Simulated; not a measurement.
# Eu2Cl4, PBEsol +U: a self-consistent calculation at fixed positions

Program: an electronic-structure code (development build), plane waves with its own PAW datasets. The cell is a known structure type with other elements put in, at an estimated volume. It was generated, and needn't be a real material.

## Input

Lengths are in Å, energies in eV and positions fractional. Keys for the starting density, mixing and convergence are left out.

```yaml
crystal:
  lattice:
    - [3.40798374, 3.40798374, 0.0]
    - [-3.40798374, 3.40798374, 0.0]
    - [0.0, 0.0, 6.81596747]
  atoms:
    - { symbol: Eu, position: [0.0, 0.0, 0.0], spin: 7.0 }
    - { symbol: Eu, position: [0.5, 0.5, 0.5], spin: 7.0 }
    - { symbol: Cl, position: [0.5, 0.0, 0.25] }
    - { symbol: Cl, position: [0.0, 0.5, 0.75] }
    - { symbol: Cl, position: [0.5, 0.0, 0.75] }
    - { symbol: Cl, position: [0.0, 0.5, 0.25] }
kpoints:
  mp_grid: { grid: [4, 4, 3], shift: [0.5, 0.5, 0.5] }
magnetization:
  spin_polarized: true
scf:
  occupations: { method: fermi_dirac, width: 0.0632 }
hamiltonian:
  pseudopotentials: { kind: paw }
  xc: pbesol
  hubbard:
    projectors: all-electron-ortho-atomic
    sites: [{ species: Eu, l: f, u_eff: 5.34 }]
basis:
  ecutwfc: 420
```

## Result

- Free energy: -21586.1718 eV per cell, -3597.6953 eV per atom (its zero depends on the PAW datasets)
- Energy extrapolated to zero smearing: -21586.1718 eV per cell
- Valence electrons: 62
- k-points at the start of the run: 6
- Spin: collinear
- Total spin moment of the cell: about 14.0 μB

Electrons near each atom are the smooth valence density's integral over a sphere (radii in Å: Eu 1.40, Cl 1.28). The spheres may overlap, only waves up to 11 Å⁻¹ are summed, and the values aren't ionic charges. The spin moments are the program's own, from other spheres that don't overlap.

| Atom | Electrons | Spin moment, μB |
|---|---|---|
| Eu 1 | 14.83 | 6.88 |
| Eu 2 | 14.83 | 6.88 |
| Cl 3 | 6.26 | -0.02 |
| Cl 4 | 6.26 | -0.02 |
| Cl 5 | 6.26 | -0.02 |
| Cl 6 | 6.26 | -0.02 |

Long-wave Fourier components of the smooth valence density, as the integral over the cell of the density times exp(-iG·r), in electrons:

| h k l | d, Å | Re | Im |
|---|---|---|---|
| 0 1 1 | 3.935 | 23.8 | 0.00 |
| 0 1 -1 | 3.935 | 23.8 | 0.00 |
| 1 0 1 | 3.935 | 23.8 | 0.00 |
| 1 0 -1 | 3.935 | 23.8 | 0.00 |
| 1 -1 0 | 3.408 | 5.03 | 0.00 |
| 1 1 0 | 3.408 | 5.03 | 0.00 |
| 0 0 2 | 3.408 | 5.03 | 0.00 |
| 0 2 0 | 2.410 | 25.3 | 0.00 |
| 2 0 0 | 2.410 | 25.3 | 0.00 |
| 1 1 2 | 2.410 | 25.3 | 0.00 |
| 1 1 -2 | 2.410 | 25.3 | 0.00 |
| 1 -1 2 | 2.410 | 25.3 | 0.00 |
| 1 -1 -2 | 2.410 | 25.3 | 0.00 |
| 1 2 1 | 2.055 | 12.7 | 0.00 |

This state isn't known to be the ground state.
